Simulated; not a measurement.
# In3Er, PBE: a self-consistent calculation at fixed positions

Program: an electronic-structure code (development build), plane waves with its own PAW datasets. The cell is strained, with displaced atoms. It was generated, and needn't be a real material.

## Input

Lengths are in Å, energies in eV and positions fractional. Keys for the starting density, mixing and convergence are left out.

```yaml
crystal:
  lattice:
    - [4.573471, -0.023781, -0.019018]
    - [-0.023781, 4.517719, 0.003003]
    - [-0.019018, 0.003003, 4.53647]
  atoms:
    - { symbol: In, position: [0.022573, 0.520928, 0.5] }
    - { symbol: In, position: [0.514336, 0.003764, 0.492591] }
    - { symbol: In, position: [0.526873, 0.494424, 0.00946] }
    - { symbol: Er, position: [0.000704, 0.009285, 0.993824] }
kpoints:
  mp_grid: { grid: [4, 4, 4], shift: [0.5, 0.5, 0.5] }
magnetization:
  spin_polarized: false
scf:
  occupations: { method: fermi_dirac }
  lower_state_search: "off"
hamiltonian:
  pseudopotentials: { kind: paw }
  xc: pbe
basis:
  ecutwfc: 420
```

## Result

- Free energy: -28881.1424 eV per cell, -7220.2856 eV per atom (its zero depends on the PAW datasets)
- Energy extrapolated to zero smearing: -28880.8715 eV per cell
- Valence electrons: 61
- k-points at the start of the run: 32
- Spin: not polarised

Electrons near each atom are the smooth valence density's integral over a sphere (radii in Å: In 1.40, Er 1.40). The spheres may overlap, only waves up to 11 Å⁻¹ are summed, and the values aren't ionic charges.

| Atom | Electrons |
|---|---|
| In 1 | 11.52 |
| In 2 | 11.51 |
| In 3 | 11.52 |
| Er 4 | 20.09 |

Long-wave Fourier components of the smooth valence density, as its integral over the cell times exp(-iG·r), in electrons:

| h k l | d, Å | Re | Im |
|---|---|---|---|
| 1 0 0 | 4.573 | 8.05 | 1.10 |
| 0 0 1 | 4.536 | 7.92 | -0.36 |
| 0 1 0 | 4.518 | 7.99 | -0.32 |
| 1 0 -1 | 3.234 | 7.18 | 0.28 |
| 1 -1 0 | 3.231 | 6.96 | -0.19 |
| 1 0 1 | 3.207 | 7.39 | 3.13 |
| 0 1 1 | 3.203 | 7.04 | -1.34 |
| 0 1 -1 | 3.199 | 7.02 | -2.71 |
| 1 1 0 | 3.197 | 7.35 | 1.06 |
| 1 -1 -1 | 2.640 | 33.1 | -1.58 |
| 1 -1 1 | 2.623 | 32.7 | -0.70 |
| 1 1 -1 | 2.619 | 32.6 | -4.66 |
| 1 1 1 | 2.607 | 32.5 | -3.79 |
| 2 0 0 | 2.287 | 28.1 | -4.58 |

This state isn't known to be the ground state.
